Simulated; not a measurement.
# Ba2O6HgOs, PBEsol: a self-consistent calculation at fixed positions

Program: an electronic-structure code (development build), plane waves with its own PAW datasets. The cell is a known structure type with other elements put in, at an estimated volume. It was generated, and needn't be a real material.

## Input

Lengths are in Å, energies in eV and positions fractional. Keys for the starting density, mixing and convergence are left out.

```yaml
crystal:
  lattice:
    - [0.0, 4.221995, 4.221995]
    - [4.221995, 0.0, 4.221995]
    - [4.221995, 4.221995, 0.0]
  atoms:
    - { symbol: Ba, position: [0.25, 0.25, 0.25] }
    - { symbol: Ba, position: [0.75, 0.75, 0.75] }
    - { symbol: O, position: [0.7744, 0.2256, 0.2256] }
    - { symbol: O, position: [0.2256, 0.7744, 0.2256] }
    - { symbol: O, position: [0.2256, 0.7744, 0.7744] }
    - { symbol: O, position: [0.7744, 0.2256, 0.7744] }
    - { symbol: O, position: [0.2256, 0.2256, 0.7744] }
    - { symbol: O, position: [0.7744, 0.7744, 0.2256] }
    - { symbol: Hg, position: [0.5, 0.5, 0.5] }
    - { symbol: Os, position: [0.0, 0.0, 0.0] }
kpoints:
  mp_grid: { grid: [4, 4, 4], shift: [0.0, 0.0, 0.0] }
magnetization:
  spin_polarized: false
scf:
  occupations: { method: gaussian, width: 0.0599 }
  lower_state_search: "off"
hamiltonian:
  pseudopotentials: { kind: paw }
  xc: pbesol
basis:
  ecutwfc: 420
```

## Result

- Free energy: -40010.7961 eV per cell, -4001.0796 eV per atom (its zero depends on the PAW datasets)
- Energy extrapolated to zero smearing: -40010.7858 eV per cell
- Valence electrons: 92
- k-points at the start of the run: 8
- Spin: not polarised

Electrons near each atom are the smooth valence density's integral over a sphere (radii in Å: Ba 1.40, O 0.95, Hg 1.40, Os 1.40). The spheres may overlap, only waves up to 11 Å⁻¹ are summed, and the values aren't ionic charges.

| Atom | Electrons |
|---|---|
| Ba 1 | 7.33 |
| Ba 2 | 7.33 |
| O 3 | 5.66 |
| O 4 | 5.66 |
| O 5 | 5.66 |
| O 6 | 5.66 |
| O 7 | 5.66 |
| O 8 | 5.66 |
| Hg 9 | 18.54 |
| Os 10 | 15.99 |

Long-wave Fourier components of the smooth valence density, as its integral over the cell times exp(-iG·r), in electrons:

| h k l | d, Å | Re | Im |
|---|---|---|---|
| 0 0 1 | 4.875 | 0.97 | 0.00 |
| 0 1 0 | 4.875 | 0.97 | 0.00 |
| 1 0 0 | 4.875 | 0.97 | 0.00 |
| 1 1 1 | 4.875 | 0.97 | 0.00 |
| 0 1 1 | 4.222 | 26.8 | 0.00 |
| 1 0 1 | 4.222 | 26.8 | 0.00 |
| 1 1 0 | 4.222 | 26.8 | 0.00 |
| 0 1 -1 | 2.985 | 19.8 | 0.00 |
| 1 0 -1 | 2.985 | 19.8 | 0.00 |
| 1 1 2 | 2.985 | 19.8 | 0.00 |
| 1 2 1 | 2.985 | 19.8 | 0.00 |
| 1 -1 0 | 2.985 | 19.8 | 0.00 |
| 2 1 1 | 2.985 | 19.8 | 0.00 |
| 0 1 2 | 2.546 | -4.51 | 0.00 |

This state isn't known to be the ground state.
